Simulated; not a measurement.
# Cu8CrAs4, r2SCAN: a self-consistent calculation at fixed positions

Program: an electronic-structure code (development build), plane waves with its own PAW datasets. The cell is a known structure type with other elements put in, then strained and with its atoms displaced. It was generated, and needn't be a real material.

## Input

Lengths are in Å, energies in eV and positions fractional. Keys for the starting density, mixing and convergence are left out.

```yaml
crystal:
  lattice:
    - [0.007299, -0.000439, 3.895108]
    - [5.193338, -5.16524, 1.957745]
    - [5.022824, 5.002025, -1.938519]
  atoms:
    - { symbol: Cu, position: [0.384185, 0.663793, 0.375457] }
    - { symbol: Cu, position: [0.017337, 0.602935, 0.644187] }
    - { symbol: Cu, position: [0.676886, 0.364119, 0.603773] }
    - { symbol: Cu, position: [0.975998, 0.391274, 0.341174] }
    - { symbol: Cu, position: [0.702215, 0.52563, 0.91379] }
    - { symbol: Cu, position: [0.24802, 0.080954, 0.547524] }
    - { symbol: Cu, position: [0.332884, 0.465538, 0.086645] }
    - { symbol: Cu, position: [0.804552, 0.862944, 0.478728] }
    - { symbol: Cr, position: [0.095068, 0.018521, 0.017718] }
    - { symbol: As, position: [0.456527, 0.796774, 0.668974] }
    - { symbol: As, position: [0.220259, 0.316165, 0.821995] }
    - { symbol: As, position: [0.535567, 0.210691, 0.331609] }
    - { symbol: As, position: [0.788886, 0.691813, 0.189247] }
kpoints:
  mp_grid: { grid: [5, 3, 3], shift: [0.0, 0.5, 0.5] }
magnetization:
  spin_polarized: false
scf:
  occupations: { method: cold, width: 0.1649 }
  lower_state_search: "off"
hamiltonian:
  pseudopotentials: { kind: paw }
  xc: r2scan
basis:
  ecutwfc: 500
```

## Result

- Free energy: -75884.2583 eV per cell, -5837.2506 eV per atom (its zero depends on the PAW datasets)
- Energy extrapolated to zero smearing: -75884.2718 eV per cell
- Valence electrons: 226
- k-points at the start of the run: 23
- Spin: not polarised

Electrons near each atom are the smooth valence density's integral over a sphere (radii in Å: Cu 1.40, Cr 1.40, As 1.40). The spheres may overlap, only waves up to 11 Å⁻¹ are summed, and the values aren't ionic charges.

| Atom | Electrons |
|---|---|
| Cu 1 | 19.00 |
| Cu 2 | 18.92 |
| Cu 3 | 18.95 |
| Cu 4 | 18.86 |
| Cu 5 | 18.88 |
| Cu 6 | 18.69 |
| Cu 7 | 18.98 |
| Cu 8 | 19.00 |
| Cr 9 | 12.55 |
| As 10 | 14.51 |
| As 11 | 14.43 |
| As 12 | 14.37 |
| As 13 | 14.39 |

Long-wave Fourier components of the smooth valence density, as its integral over the cell times exp(-iG·r), in electrons:

| h k l | d, Å | Re | Im |
|---|---|---|---|
| 0 1 0 | 7.322 | -47.8 | 3.86 |
| 0 0 1 | 7.091 | -41.7 | -1.66 |
| 0 1 1 | 5.106 | -17.2 | -6.85 |
| 0 1 -1 | 5.082 | -20.8 | -9.75 |
| 0 2 0 | 3.661 | 7.85 | 5.06 |
| 1 1 0 | 3.644 | -15.1 | -16.0 |
| 1 1 -1 | 3.637 | -8.04 | 3.42 |
| 1 0 0 | 3.637 | -3.03 | -1.78 |
| 1 0 -1 | 3.635 | -2.70 | -11.6 |
| 0 0 2 | 3.546 | 20.0 | -6.28 |
| 0 2 1 | 3.259 | 26.9 | 3.04 |
| 0 2 -1 | 3.247 | 39.7 | -12.1 |
| 0 1 2 | 3.197 | 36.0 | -4.20 |
| 0 1 -2 | 3.185 | 10.3 | 6.56 |

This state isn't known to be the ground state.
